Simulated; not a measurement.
# I2CH2HgSn2P2, r2SCAN: a self-consistent calculation at fixed positions

Program: an electronic-structure code (development build), plane waves with its own PAW datasets. The cell is a stack of two films. It was generated, and needn't be a real material.

## Input

Lengths are in Å, energies in eV and positions fractional. Keys for the starting density, mixing and convergence are left out.

```yaml
crystal:
  lattice:
    - [4.189072, -0.024433, -0.038405]
    - [0.686742, 8.99259, -0.151854]
    - [-0.065756, -0.115009, 7.296979]
  atoms:
    - { symbol: I, position: [0.555503, 0.016056, 0.208247] }
    - { symbol: I, position: [0.860796, 0.412707, 0.288448] }
    - { symbol: C, position: [0.354509, 0.794816, 0.146042] }
    - { symbol: H, position: [0.182624, 0.79456, 0.15147] }
    - { symbol: H, position: [0.479018, 0.715079, 0.25057] }
    - { symbol: Hg, position: [0.103729, 0.281511, 0.924109] }
    - { symbol: Sn, position: [0.275862, 0.943021, 0.553244] }
    - { symbol: Sn, position: [0.41671, 0.673275, 0.810087] }
    - { symbol: P, position: [0.000223, 0.530774, 0.643332] }
    - { symbol: P, position: [0.700268, 0.072649, 0.727846] }
kpoints:
  mp_grid: { grid: [4, 2, 3], shift: [0.5, 0.5, 0.5] }
magnetization:
  spin_polarized: false
scf:
  occupations: { method: methfessel_paxton, width: 0.1648 }
  lower_state_search: "off"
hamiltonian:
  pseudopotentials: { kind: paw }
  xc: r2scan
basis:
  ecutwfc: 500
```

## Result

- Free energy: -42753.2642 eV per cell, -4275.3264 eV per atom (its zero depends on the PAW datasets)
- Energy extrapolated to zero smearing: -42753.2683 eV per cell
- Valence electrons: 98
- k-points at the start of the run: 12
- Spin: not polarised

Electrons near each atom are the smooth valence density's integral over a sphere (radii in Å: I 1.40, C 1.06, H 0.66, Hg 1.40, Sn 1.40, P 1.39). The spheres may overlap, only waves up to 11 Å⁻¹ are summed, and the values aren't ionic charges.

| Atom | Electrons |
|---|---|
| I 1 | 15.05 |
| I 2 | 15.03 |
| C 3 | 4.31 |
| H 4 | 1.50 |
| H 5 | 0.79 |
| Hg 6 | 18.41 |
| Sn 7 | 12.15 |
| Sn 8 | 12.05 |
| P 9 | 4.13 |
| P 10 | 4.18 |

Long-wave Fourier components of the smooth valence density, as its integral over the cell times exp(-iG·r), in electrons:

| h k l | d, Å | Re | Im |
|---|---|---|---|
| 0 1 0 | 8.993 | 5.32 | -8.07 |
| 0 0 1 | 7.293 | 8.88 | -2.69 |
| 0 1 -1 | 5.755 | 0.51 | -6.37 |
| 0 1 1 | 5.578 | -12.6 | -16.3 |
| 0 2 0 | 4.497 | 6.81 | 11.7 |
| 1 0 0 | 4.178 | -2.16 | -10.9 |
| 1 1 0 | 3.895 | -13.3 | -31.1 |
| 0 2 -1 | 3.884 | -38.1 | 14.1 |
| 0 2 1 | 3.774 | -7.84 | -23.9 |
| 1 -1 0 | 3.692 | -28.7 | 16.0 |
| 1 0 -1 | 3.651 | -17.5 | -7.34 |
| 0 0 2 | 3.647 | -16.3 | 5.37 |
| 1 0 1 | 3.601 | 20.7 | -0.41 |
| 1 1 -1 | 3.477 | -8.29 | -10.4 |

This state isn't known to be the ground state.
